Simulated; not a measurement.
# BPrPd3, PBE: a self-consistent calculation at fixed positions

Program: an electronic-structure code (development build), plane waves with its own PAW datasets. The cell is strained, with displaced atoms. It was generated, and needn't be a real material.

## Input

Lengths are in Å, energies in eV and positions fractional. Keys for the starting density, mixing and convergence are left out.

```yaml
crystal:
  lattice:
    - [4.227292, -0.034583, -0.070637]
    - [-0.034583, 4.371726, -0.066793]
    - [-0.070637, -0.066793, 4.269779]
  atoms:
    - { symbol: B, position: [0.490983, 0.550691, 0.492293] }
    - { symbol: Pr, position: [0.004014, 0.985669, 0.982894] }
    - { symbol: Pd, position: [0.97361, 0.481298, 0.481109] }
    - { symbol: Pd, position: [0.468733, 0.980731, 0.49506] }
    - { symbol: Pd, position: [0.508343, 0.486479, 0.994348] }
kpoints:
  mp_grid: { grid: [4, 4, 4], shift: [0.0, 0.0, 0.5] }
magnetization:
  spin_polarized: false
scf:
  occupations: { method: fermi_dirac }
  lower_state_search: "off"
hamiltonian:
  pseudopotentials: { kind: paw }
  xc: pbe
basis:
  ecutwfc: 420
```

## Result

- Free energy: -28010.6411 eV per cell, -5602.1282 eV per atom (its zero depends on the PAW datasets)
- Energy extrapolated to zero smearing: -28010.3933 eV per cell
- Valence electrons: 70
- k-points at the start of the run: 32
- Spin: not polarised

Electrons near each atom are the smooth valence density's integral over a sphere (radii in Å: B 1.15, Pr 1.40, Pd 1.40). The spheres may overlap, only waves up to 11 Å⁻¹ are summed, and the values aren't ionic charges.

| Atom | Electrons |
|---|---|
| B 1 | 3.31 |
| Pr 2 | 10.49 |
| Pd 3 | 17.52 |
| Pd 4 | 17.61 |
| Pd 5 | 17.50 |

Long-wave Fourier components of the smooth valence density, as its integral over the cell times exp(-iG·r), in electrons:

| h k l | d, Å | Re | Im |
|---|---|---|---|
| 0 1 0 | 4.370 | -8.06 | 0.25 |
| 0 0 1 | 4.266 | -8.08 | -0.85 |
| 1 0 0 | 4.225 | -8.03 | 0.00 |
| 0 1 -1 | 3.102 | -4.73 | -2.36 |
| 1 -1 0 | 3.063 | -4.92 | -3.21 |
| 1 0 -1 | 3.054 | -4.86 | 1.68 |
| 1 1 0 | 3.012 | -3.72 | -6.61 |
| 0 1 1 | 3.006 | -4.99 | 0.24 |
| 1 0 1 | 2.953 | -4.59 | 0.14 |
| 1 1 -1 | 2.515 | 32.3 | 4.57 |
| 1 -1 -1 | 2.491 | 32.3 | -3.18 |
| 1 -1 1 | 2.486 | 32.3 | 1.21 |
| 1 1 1 | 2.409 | 29.8 | 8.45 |
| 0 2 0 | 2.185 | 28.0 | 5.52 |

This state isn't known to be the ground state.
